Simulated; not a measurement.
# Ba2Co2S4, r2SCAN: a self-consistent calculation at fixed positions

Program: an electronic-structure code (development build), plane waves with its own PAW datasets. The cell is strained, with displaced atoms. It was generated, and needn't be a real material.

## Input

Lengths are in Å, energies in eV and positions fractional. Keys for the starting density, mixing and convergence are left out.

```yaml
crystal:
  lattice:
    - [4.649443, 0.027331, 0.071973]
    - [0.027331, 4.684759, 0.061044]
    - [0.140889, 0.119496, 9.366075]
  atoms:
    - { symbol: Ba, position: [0.252881, 0.241197, 0.693725] }
    - { symbol: Ba, position: [0.748387, 0.754669, 0.300398] }
    - { symbol: Co, position: [0.243947, 0.233784, 0.092095] }
    - { symbol: Co, position: [0.744394, 0.747017, 0.912271] }
    - { symbol: S, position: [0.259224, 0.262382, 0.342856] }
    - { symbol: S, position: [0.74704, 0.746314, 0.653291] }
    - { symbol: S, position: [0.75098, 0.246952, 0.004716] }
    - { symbol: S, position: [0.240301, 0.758427, 0.998077] }
kpoints:
  mp_grid: { grid: [4, 4, 2], shift: [0.5, 0.0, 0.0] }
magnetization:
  spin_polarized: false
scf:
  occupations: { method: fermi_dirac }
  lower_state_search: "off"
hamiltonian:
  pseudopotentials: { kind: paw }
  xc: r2scan
basis:
  ecutwfc: 500
```

## Result

- Free energy: -25824.3206 eV per cell, -3228.0401 eV per atom (its zero depends on the PAW datasets)
- Energy extrapolated to zero smearing: -25824.1970 eV per cell
- Valence electrons: 78
- k-points at the start of the run: 16
- Spin: not polarised

Electrons near each atom are the smooth valence density's integral over a sphere (radii in Å: Ba 1.40, Co 1.39, S 1.32). The spheres may overlap, only waves up to 11 Å⁻¹ are summed, and the values aren't ionic charges.

| Atom | Electrons |
|---|---|
| Ba 1 | 7.30 |
| Ba 2 | 7.30 |
| Co 3 | 16.42 |
| Co 4 | 16.38 |
| S 5 | 5.31 |
| S 6 | 5.29 |
| S 7 | 5.30 |
| S 8 | 5.30 |

Long-wave Fourier components of the smooth valence density, as the integral over the cell of the density times exp(-iG·r), in electrons:

| h k l | d, Å | Re | Im |
|---|---|---|---|
| 0 0 1 | 9.361 | 26.7 | -0.66 |
| 0 1 0 | 4.683 | 1.62 | 0.10 |
| 0 0 2 | 4.680 | 8.47 | -0.94 |
| 1 0 0 | 4.648 | -0.17 | 0.03 |
| 0 1 1 | 4.232 | -10.7 | -0.25 |
| 1 0 1 | 4.214 | -11.2 | -0.14 |
| 0 1 -1 | 4.146 | 13.4 | 0.99 |
| 1 0 -1 | 4.113 | 12.3 | 0.78 |
| 0 1 2 | 3.354 | -22.7 | -1.06 |
| 1 0 2 | 3.349 | -22.4 | -0.35 |
| 1 1 0 | 3.317 | -34.3 | -2.28 |
| 1 -1 0 | 3.281 | 34.2 | -0.99 |
| 0 1 -2 | 3.269 | 23.5 | 2.31 |
| 1 0 -2 | 3.249 | 22.8 | 1.56 |

This state isn't known to be the ground state. Spin polarisation was switched off, and a magnetic state may lie much lower.
